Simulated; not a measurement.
# S4SnCdCu2, r2SCAN +U: a self-consistent calculation at fixed positions

Program: an electronic-structure code (development build), plane waves with its own PAW datasets. The cell is a known structure type with other elements put in, then strained and with its atoms displaced. It was generated, and needn't be a real material.

## Input

Lengths are in Å, energies in eV and positions fractional. Keys for the starting density, mixing and convergence are left out.

```yaml
crystal:
  lattice:
    - [0.010444, 5.612863, -0.012796]
    - [5.58869, 0.010444, 0.12848]
    - [2.673989, 2.82416, -5.544011]
  atoms:
    - { symbol: S, position: [0.402285, 0.372102, 0.734633] }
    - { symbol: S, position: [0.601888, 0.124914, 0.276223] }
    - { symbol: S, position: [0.856396, 0.877492, 0.737855] }
    - { symbol: S, position: [0.120042, 0.594312, 0.26064] }
    - { symbol: Sn, position: [0.506007, 0.524948, 0.992257] }
    - { symbol: Cd, position: [0.996234, 0.995871, 0.986248] }
    - { symbol: Cu, position: [0.744305, 0.229398, 0.495728] }
    - { symbol: Cu, position: [0.231934, 0.762915, 0.495158] }
kpoints:
  mp_grid: { grid: [4, 4, 3], shift: [0.0, 0.0, 0.0] }
magnetization:
  spin_polarized: true
scf:
  occupations: { method: fermi_dirac }
hamiltonian:
  pseudopotentials: { kind: paw }
  xc: r2scan
  hubbard:
    projectors: all-electron-ortho-atomic
    sites: [{ species: Cu, l: d, u_eff: 4.37 }]
basis:
  ecutwfc: 500
```

## Result

- Free energy: -31195.5737 eV per cell, -3899.4467 eV per atom (its zero depends on the PAW datasets)
- Energy extrapolated to zero smearing: -31195.5733 eV per cell
- Valence electrons: 96
- k-points at the start of the run: 26
- Spin: collinear, with every site's spin moment under 0.01 μB

Electrons near each atom are the smooth valence density's integral over a sphere (radii in Å: S 1.32, Sn 1.40, Cd 1.40, Cu 1.40). The spheres may overlap, only waves up to 11 Å⁻¹ are summed, and the values aren't ionic charges.

| Atom | Electrons |
|---|---|
| S 1 | 5.36 |
| S 2 | 5.40 |
| S 3 | 5.54 |
| S 4 | 5.45 |
| Sn 5 | 12.36 |
| Cd 6 | 18.72 |
| Cu 7 | 18.77 |
| Cu 8 | 18.45 |

Long-wave Fourier components of the smooth valence density, as its integral over the cell times exp(-iG·r), in electrons:

| h k l | d, Å | Re | Im |
|---|---|---|---|
| 0 0 1 | 5.597 | -7.90 | 1.07 |
| 0 1 0 | 5.090 | 9.25 | 1.43 |
| 1 0 1 | 5.027 | 3.65 | 0.73 |
| 1 0 0 | 5.008 | 6.04 | 1.43 |
| 0 1 1 | 4.909 | 1.68 | 3.93 |
| 1 1 1 | 3.966 | -6.94 | -3.34 |
| 1 -1 0 | 3.951 | -6.74 | -0.64 |
| 1 -1 1 | 3.283 | 53.0 | 17.0 |
| 1 1 0 | 3.281 | 51.8 | 14.1 |
| 1 1 2 | 3.193 | 52.2 | -4.59 |
| 1 -1 -1 | 3.175 | 51.9 | -11.3 |
| 0 1 -1 | 3.170 | 2.72 | 0.72 |
| 1 0 2 | 3.114 | 6.84 | 1.79 |
| 1 0 -1 | 3.101 | 5.62 | 0.03 |

This state isn't known to be the ground state.
